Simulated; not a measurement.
# Li2SbMnO6, HSE06: a self-consistent calculation at fixed positions

Program: an electronic-structure code (development build), plane waves with its own PAW datasets. The cell is a known structure type with other elements put in, at an estimated volume. It was generated, and needn't be a real material.

## Input

Lengths are in Å, energies in eV and positions fractional. Keys for the starting density, mixing and convergence are left out.

```yaml
crystal:
  lattice:
    - [0.0, 4.936675, 0.0]
    - [4.936675, 0.0, 0.0]
    - [2.468337, 2.468337, -3.590837]
  atoms:
    - { symbol: Li, position: [0.258, 0.758, 0.484] }
    - { symbol: Li, position: [0.758, 0.258, 0.484] }
    - { symbol: Sb, position: [0.001, 0.001, 0.998] }
    - { symbol: Mn, position: [0.496, 0.496, 0.008] }
    - { symbol: O, position: [0.767, 0.767, 0.466] }
    - { symbol: O, position: [0.232, 0.232, 0.536] }
    - { symbol: O, position: [0.263, 0.263, 0.956] }
    - { symbol: O, position: [0.263, 0.781, 0.956] }
    - { symbol: O, position: [0.781, 0.781, 0.956] }
    - { symbol: O, position: [0.781, 0.263, 0.956] }
kpoints:
  mp_grid: { grid: [3, 3, 3], shift: [0, 0, 0] }
magnetization:
  spin_polarized: false
scf:
  occupations: { method: fermi_dirac }
hamiltonian:
  pseudopotentials: { kind: paw }
  xc: hse06
basis:
  ecutwfc: 420
```

## Result

The hybrid ran on the mesh above. Its free energy and density were then corrected to a 5×5×5 mesh, by adding the change that a PBE run showed between the two meshes.

- Free energy: -14185.4262 eV per cell, -1418.5426 eV per atom (its zero depends on the PAW datasets)
- Valence electrons: 72
- k-points at the start of the run: 6
- Spin: not polarised

Electrons near each atom are the smooth valence density's integral over a sphere (radii in Å: Li 1.40, Sb 1.40, Mn 1.40, O 0.95). The spheres may overlap, only waves up to 11 Å⁻¹ are summed, and the values aren't ionic charges.

| Atom | Electrons |
|---|---|
| Li 1 | 2.58 |
| Li 2 | 2.58 |
| Sb 3 | 18.30 |
| Mn 4 | 16.41 |
| O 5 | 6.02 |
| O 6 | 6.01 |
| O 7 | 6.02 |
| O 8 | 6.02 |
| O 9 | 6.02 |
| O 10 | 6.02 |

Long-wave Fourier components of the smooth valence density, as its integral over the cell times exp(-iG·r), in electrons:

| h k l | d, Å | Re | Im |
|---|---|---|---|
| 0 1 1 | 4.068 | 1.23 | 0.48 |
| 0 1 0 | 4.068 | 1.23 | -0.48 |
| 1 0 0 | 4.068 | 1.23 | -0.48 |
| 1 0 1 | 4.068 | 1.23 | 0.48 |
| 0 0 1 | 3.591 | 26.6 | 4.66 |
| 1 1 1 | 3.491 | 26.7 | 0.00 |
| 1 -1 0 | 3.491 | 26.7 | 0.00 |
| 1 1 2 | 2.503 | 12.0 | -0.04 |
| 1 -1 1 | 2.503 | 12.0 | -0.04 |
| 1 -1 -1 | 2.503 | 12.0 | 0.04 |
| 1 1 0 | 2.503 | 12.0 | 0.04 |
| 0 2 1 | 2.468 | 11.8 | 0.00 |
| 2 0 1 | 2.468 | 11.8 | 0.00 |
| 0 1 2 | 2.154 | -2.94 | 1.12 |

This state isn't known to be the ground state.
